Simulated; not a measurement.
# H8Ni2Si4, PBE +U: a self-consistent calculation at fixed positions

Program: an electronic-structure code (development build), plane waves with its own PAW datasets. The cell is a slab in vacuum. It was generated, and needn't be a real material.

## Input

Lengths are in Å, energies in eV and positions fractional. Keys for the starting density, mixing and convergence are left out.

```yaml
crystal:
  lattice:
    - [4.554421, 0.0, 0.0]
    - [0.266299, -6.804043, 0.0]
    - [0.0, 0.0, 20.90891497]
  atoms:
    - { symbol: H, position: [0.227635, 0.500052, 0.47468995] }
    - { symbol: H, position: [0.711764, 0.47865, 0.5679523] }
    - { symbol: Ni, position: [0.994404, 0.983252, 0.40853063] }
    - { symbol: H, position: [0.245748, 0.896989, 0.45987623] }
    - { symbol: H, position: [0.753925, 0.107687, 0.57761479] }
    - { symbol: H, position: [0.438715, 0.260122, 0.50724898] }
    - { symbol: H, position: [0.585576, 0.699983, 0.55015874] }
    - { symbol: H, position: [0.250419, 0.00936, 0.59347484] }
    - { symbol: H, position: [0.794433, 0.020487, 0.45208292] }
    - { symbol: Ni, position: [0.489968, 0.485207, 0.53002109] }
    - { symbol: Si, position: [0.561066, 0.774113, 0.42089529] }
    - { symbol: Si, position: [0.987098, 0.243305, 0.51215133] }
    - { symbol: Si, position: [0.456548, 0.237493, 0.40652516] }
    - { symbol: Si, position: [0.001636, 0.734154, 0.53910369] }
kpoints:
  mp_grid: { grid: [4, 3, 1], shift: [0.5, 0.0, 0.0] }
magnetization:
  spin_polarized: false
scf:
  occupations: { method: fermi_dirac }
  lower_state_search: "off"
hamiltonian:
  pseudopotentials: { kind: paw }
  xc: pbe
  hubbard: { projectors: atomic, sites: [{ species: Ni, l: d, u_eff: 3.13 }] }
efield:
  axis: 3
  dipole_correction: true
basis:
  ecutwfc: 420
```

## Result

- Free energy: -14334.6514 eV per cell, -1023.9037 eV per atom (its zero depends on the PAW datasets)
- Energy extrapolated to zero smearing: -14334.5805 eV per cell
- Valence electrons: 60
- k-points at the start of the run: 6
- Spin: not polarised

Electrons near each atom are the smooth valence density's integral over a sphere (radii in Å: H 0.66, Ni 1.38, Si 1.40). The spheres may overlap, only waves up to 11 Å⁻¹ are summed, and the values aren't ionic charges.

| Atom | Electrons |
|---|---|
| H 1 | 0.60 |
| H 2 | 0.83 |
| Ni 3 | 17.85 |
| H 4 | 0.64 |
| H 5 | 0.51 |
| H 6 | 0.63 |
| H 7 | 0.62 |
| H 8 | 0.48 |
| H 9 | 0.81 |
| Ni 10 | 18.21 |
| Si 11 | 2.85 |
| Si 12 | 2.79 |
| Si 13 | 2.68 |
| Si 14 | 2.69 |

Eigenvalues of the Hubbard occupation matrices (for one spin):

- Ni 3 3d: 0.88 0.89 0.94 0.96 0.96
- Ni 10 3d: 0.82 0.91 0.95 0.97 0.97

Long-wave Fourier components of the smooth valence density, as its integral over the cell times exp(-iG·r), in electrons:

| h k l | d, Å | Re | Im |
|---|---|---|---|
| 0 0 1 | 20.909 | -54.3 | -8.02 |
| 0 0 2 | 10.454 | 39.2 | 11.8 |
| 0 0 3 | 6.970 | -20.3 | -9.22 |
| 0 1 0 | 6.804 | 1.66 | -0.21 |
| 0 1 1 | 6.470 | 1.84 | -12.1 |
| 0 1 -1 | 6.470 | 0.23 | 12.9 |
| 0 1 2 | 5.703 | -9.48 | 20.7 |
| 0 1 -2 | 5.703 | -6.49 | -22.4 |
| 0 0 4 | 5.227 | 3.50 | 1.13 |
| 0 1 3 | 4.869 | 18.2 | -23.6 |
| 0 1 -3 | 4.869 | 14.3 | 26.8 |
| 1 0 0 | 4.551 | -1.13 | 0.05 |
| 1 0 1 | 4.447 | 2.93 | -9.10 |
| 1 0 -1 | 4.447 | 2.65 | 9.26 |

This state isn't known to be the ground state.
